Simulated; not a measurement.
# BiLa3, PBE: a self-consistent calculation at fixed positions

Program: an electronic-structure code (development build), plane waves with its own PAW datasets. The cell is a known structure type with other elements put in, at an estimated volume. It was generated, and needn't be a real material.

## Input

Lengths are in Å, energies in eV and positions fractional. Keys for the starting density, mixing and convergence are left out.

```yaml
crystal:
  lattice:
    - [5.087748, 0.0, 0.0]
    - [0.0, 5.087748, 0.0]
    - [0.0, 0.0, 5.087748]
  atoms:
    - { symbol: Bi, position: [0.0, 0.0, 0.0] }
    - { symbol: La, position: [0.0, 0.5, 0.5] }
    - { symbol: La, position: [0.5, 0.0, 0.5] }
    - { symbol: La, position: [0.5, 0.5, 0.0] }
kpoints:
  mp_grid: { grid: [4, 4, 4], shift: [0.0, 0.0, 0.0] }
magnetization:
  spin_polarized: false
scf:
  occupations: { method: cold, width: 0.077 }
  lower_state_search: "off"
hamiltonian:
  pseudopotentials: { kind: paw }
  xc: pbe
basis:
  ecutwfc: 420
```

## Result

- Free energy: -31148.8903 eV per cell, -7787.2226 eV per atom (its zero depends on the PAW datasets)
- Energy extrapolated to zero smearing: -31148.8889 eV per cell
- Valence electrons: 48
- k-points at the start of the run: 10
- Spin: not polarised

Electrons near each atom are the smooth valence density's integral over a sphere (radii in Å: Bi 1.40, La 1.40). The spheres may overlap, only waves up to 11 Å⁻¹ are summed, and the values aren't ionic charges.

| Atom | Electrons |
|---|---|
| Bi 1 | 12.93 |
| La 2 | 8.31 |
| La 3 | 8.31 |
| La 4 | 8.31 |

Long-wave Fourier components of the smooth valence density, as its integral over the cell times exp(-iG·r), in electrons:

| h k l | d, Å | Re | Im |
|---|---|---|---|
| 0 0 1 | 5.088 | 4.25 | 0.00 |
| 0 1 0 | 5.088 | 4.25 | 0.00 |
| 1 0 0 | 5.088 | 4.25 | 0.00 |
| 0 1 1 | 3.598 | 4.30 | 0.00 |
| 0 1 -1 | 3.598 | 4.30 | 0.00 |
| 1 0 1 | 3.598 | 4.30 | 0.00 |
| 1 0 -1 | 3.598 | 4.30 | 0.00 |
| 1 1 0 | 3.598 | 4.30 | 0.00 |
| 1 -1 0 | 3.598 | 4.30 | 0.00 |
| 1 1 1 | 2.937 | 19.2 | 0.00 |
| 1 1 -1 | 2.937 | 19.2 | 0.00 |
| 1 -1 1 | 2.937 | 19.2 | 0.00 |
| 1 -1 -1 | 2.937 | 19.2 | 0.00 |
| 0 0 2 | 2.544 | 14.9 | 0.00 |

This state isn't known to be the ground state.
